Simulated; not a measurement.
# Ba2O6NaOs, r2SCAN: a self-consistent calculation at fixed positions

Program: an electronic-structure code (development build), plane waves with its own PAW datasets. The cell is strained, with displaced atoms. It was generated, and needn't be a real material.

## Input

Lengths are in Å, energies in eV and positions fractional. Keys for the starting density, mixing and convergence are left out.

```yaml
crystal:
  lattice:
    - [-0.000892, 4.195046, 4.181272]
    - [4.193707, -0.01383, 4.19421]
    - [4.183636, 4.197914, -0.003759]
  atoms:
    - { symbol: Ba, position: [0.23608, 0.260924, 0.242286] }
    - { symbol: Ba, position: [0.754554, 0.746198, 0.752316] }
    - { symbol: O, position: [0.792844, 0.251673, 0.223887] }
    - { symbol: O, position: [0.21118, 0.774262, 0.228629] }
    - { symbol: O, position: [0.215318, 0.781143, 0.778071] }
    - { symbol: O, position: [0.775785, 0.233829, 0.757425] }
    - { symbol: O, position: [0.226608, 0.222066, 0.768704] }
    - { symbol: O, position: [0.794958, 0.784667, 0.210952] }
    - { symbol: Na, position: [0.503143, 0.512435, 0.506778] }
    - { symbol: Os, position: [0.990144, 0.987474, 0.002299] }
kpoints:
  mp_grid: { grid: [4, 4, 4], shift: [0.5, 0.0, 0.0] }
magnetization:
  spin_polarized: false
scf:
  occupations: { method: fermi_dirac }
  lower_state_search: "off"
hamiltonian:
  pseudopotentials: { kind: paw }
  xc: r2scan
basis:
  ecutwfc: 500
```

## Result

- Free energy: -28231.8748 eV per cell, -2823.1875 eV per atom (its zero depends on the PAW datasets)
- Energy extrapolated to zero smearing: -28231.7963 eV per cell
- Valence electrons: 81
- k-points at the start of the run: 32
- Spin: not polarised

Electrons near each atom are the smooth valence density's integral over a sphere (radii in Å: Ba 1.40, O 0.95, Na 1.40, Os 1.40). The spheres may overlap, only waves up to 11 Å⁻¹ are summed, and the values aren't ionic charges.

| Atom | Electrons |
|---|---|
| Ba 1 | 7.34 |
| Ba 2 | 7.33 |
| O 3 | 5.64 |
| O 4 | 5.72 |
| O 5 | 5.79 |
| O 6 | 5.70 |
| O 7 | 5.68 |
| O 8 | 5.93 |
| Na 9 | 8.55 |
| Os 10 | 16.46 |

Long-wave Fourier components of the smooth valence density, as the integral over the cell of the density times exp(-iG·r), in electrons:

| h k l | d, Å | Re | Im |
|---|---|---|---|
| 0 1 0 | 4.857 | 8.36 | 1.13 |
| 0 0 1 | 4.841 | 9.63 | 0.39 |
| 1 0 0 | 4.837 | 12.3 | 0.72 |
| 1 1 1 | 4.836 | 8.35 | 2.38 |
| 1 0 1 | 4.203 | 18.9 | -1.68 |
| 1 1 0 | 4.190 | 19.2 | 0.44 |
| 0 1 1 | 4.189 | 18.7 | 1.66 |
| 0 1 -1 | 2.973 | 13.8 | 0.74 |
| 1 -1 0 | 2.971 | 13.9 | -1.07 |
| 1 2 1 | 2.966 | 13.8 | 3.13 |
| 1 1 2 | 2.963 | 13.3 | 0.73 |
| 2 1 1 | 2.962 | 13.9 | -0.60 |
| 1 0 -1 | 2.959 | 14.4 | 2.13 |
| 1 -1 1 | 2.538 | 1.05 | -0.53 |

This state isn't known to be the ground state.
